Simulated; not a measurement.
# NiMnSb, r2SCAN0: a self-consistent calculation at fixed positions

Program: an electronic-structure code (development build), plane waves with its own PAW datasets. The cell is a known structure type with other elements put in, at an estimated volume. It was generated, and needn't be a real material.

## Input

Lengths are in Å, energies in eV and positions fractional. Keys for the starting density, mixing and convergence are left out.

```yaml
crystal:
  lattice:
    - [0.0, 2.913088, 2.913088]
    - [2.913088, 0.0, 2.913088]
    - [2.913088, 2.913088, 0.0]
  atoms:
    - { symbol: Ni, position: [0.0, 0.0, 0.0], spin: 2.0 }
    - { symbol: Mn, position: [0.25, 0.25, 0.25], spin: 4.5 }
    - { symbol: Sb, position: [0.75, 0.75, 0.75] }
kpoints:
  mp_grid: { grid: [5, 5, 5], shift: [0, 0, 0] }
magnetization:
  spin_polarized: true
scf:
  occupations: { method: gaussian, width: 0.0144 }
hamiltonian:
  pseudopotentials: { kind: paw }
  xc: r2scan0
basis:
  ecutwfc: 500
```

## Result

- Free energy: -16245.3004 eV per cell, -5415.1001 eV per atom (its zero depends on the PAW datasets)
- Energy extrapolated to zero smearing: -16245.3004 eV per cell
- Valence electrons: 48
- k-points at the start of the run: 10
- Spin: collinear
- Total spin moment of the cell: about 4.2 μB

Electrons near each atom are the smooth valence density's integral over a sphere (radii in Å: Ni 1.38, Mn 1.40, Sb 1.40). The spheres may overlap, only waves up to 11 Å⁻¹ are summed, and the values aren't ionic charges. The spin moments are the program's own, from other spheres that don't overlap.

| Atom | Electrons | Spin moment, μB |
|---|---|---|
| Ni 1 | 18.28 | 0.10 |
| Mn 2 | 14.29 | 4.19 |
| Sb 3 | 13.44 | -0.09 |

Long-wave Fourier components of the smooth valence density, as its integral over the cell times exp(-iG·r), in electrons:

| h k l | d, Å | Re | Im |
|---|---|---|---|
| 0 1 0 | 3.364 | 14.5 | -1.31 |
| 1 0 0 | 3.364 | 14.5 | -1.31 |
| 1 1 1 | 3.364 | 14.5 | 1.30 |
| 0 0 1 | 3.364 | 14.5 | -1.31 |
| 0 1 1 | 2.913 | -5.26 | 0.00 |
| 1 0 1 | 2.913 | -5.27 | 0.00 |
| 1 1 0 | 2.913 | -5.27 | 0.00 |
| 1 2 1 | 2.060 | 24.6 | 0.01 |
| 2 1 1 | 2.060 | 24.6 | 0.01 |
| 0 1 -1 | 2.060 | 24.6 | 0.00 |
| 1 0 -1 | 2.060 | 24.6 | 0.00 |
| 1 1 2 | 2.060 | 24.6 | 0.01 |
| 1 -1 0 | 2.060 | 24.6 | 0.00 |
| 0 1 2 | 1.757 | 9.28 | 1.61 |

This state isn't known to be the ground state.
